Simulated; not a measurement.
# P2SrTbAg2, a composed functional: a self-consistent calculation at fixed positions

Program: an electronic-structure code (development build), plane waves with its own PAW datasets. The cell is a crystal's, with a point defect. It was generated, and needn't be a real material.

## Input

Lengths are in Å, energies in eV and positions fractional. Keys for the starting density, mixing and convergence are left out.

```yaml
crystal:
  lattice:
    - [4.425051, 0.006695, 0.024887]
    - [-2.206728, 3.765636, 0.033724]
    - [0.046456, 0.099509, 8.162704]
  atoms:
    - { symbol: P, position: [0.279581, 0.614, 0.253373] }
    - { symbol: P, position: [0.675003, 0.320166, 0.761212] }
    - { symbol: Sr, position: [0.980825, 0.021711, 0.999824] }
    - { symbol: Tb, position: [0.980195, 0.015192, 0.520473] }
    - { symbol: Ag, position: [0.268464, 0.670145, 0.735897] }
    - { symbol: Ag, position: [0.709201, 0.353442, 0.244884] }
kpoints:
  mp_grid: { grid: [5, 5, 3], shift: [0.5, 0.5, 0.5] }
magnetization:
  spin_polarized: false
scf:
  occupations: { method: fermi_dirac }
  lower_state_search: "off"
hamiltonian:
  pseudopotentials: { kind: paw }
  xc: { exchange: { slater: 0.31, pbe: 0.69 }, correlation: lda }
basis:
  ecutwfc: 420
```

## Result

- Free energy: -30158.8053 eV per cell, -5026.4676 eV per atom (its zero depends on the PAW datasets)
- Energy extrapolated to zero smearing: -30158.3584 eV per cell
- Valence electrons: 77
- k-points at the start of the run: 38
- Spin: not polarised

Electrons near each atom are the smooth valence density's integral over a sphere (radii in Å: P 1.39, Sr 1.40, Tb 1.40, Ag 1.40). The spheres may overlap, only waves up to 11 Å⁻¹ are summed, and the values aren't ionic charges.

| Atom | Electrons |
|---|---|
| P 1 | 4.72 |
| P 2 | 4.70 |
| Sr 3 | 8.08 |
| Tb 4 | 16.85 |
| Ag 5 | 18.34 |
| Ag 6 | 18.34 |

Long-wave Fourier components of the smooth valence density, as its integral over the cell times exp(-iG·r), in electrons:

| h k l | d, Å | Re | Im |
|---|---|---|---|
| 0 0 1 | 8.161 | -9.36 | 2.16 |
| 0 0 2 | 4.080 | -15.9 | -6.70 |
| 1 0 0 | 3.821 | 12.3 | 1.77 |
| 1 -1 0 | 3.811 | -5.01 | 1.68 |
| 0 1 0 | 3.768 | 0.26 | -1.63 |
| 1 0 1 | 3.490 | 15.0 | 3.87 |
| 1 -1 -1 | 3.457 | 8.62 | -1.35 |
| 0 1 1 | 3.453 | -26.2 | 3.04 |
| 1 -1 1 | 3.450 | -21.8 | -4.00 |
| 1 0 -1 | 3.431 | -29.6 | -1.96 |
| 0 1 -1 | 3.390 | 12.0 | -5.26 |
| 1 0 2 | 2.820 | 19.2 | -0.36 |
| 0 1 2 | 2.803 | 30.8 | -3.50 |
| 1 -1 -2 | 2.789 | 31.8 | 6.58 |

This state isn't known to be the ground state.
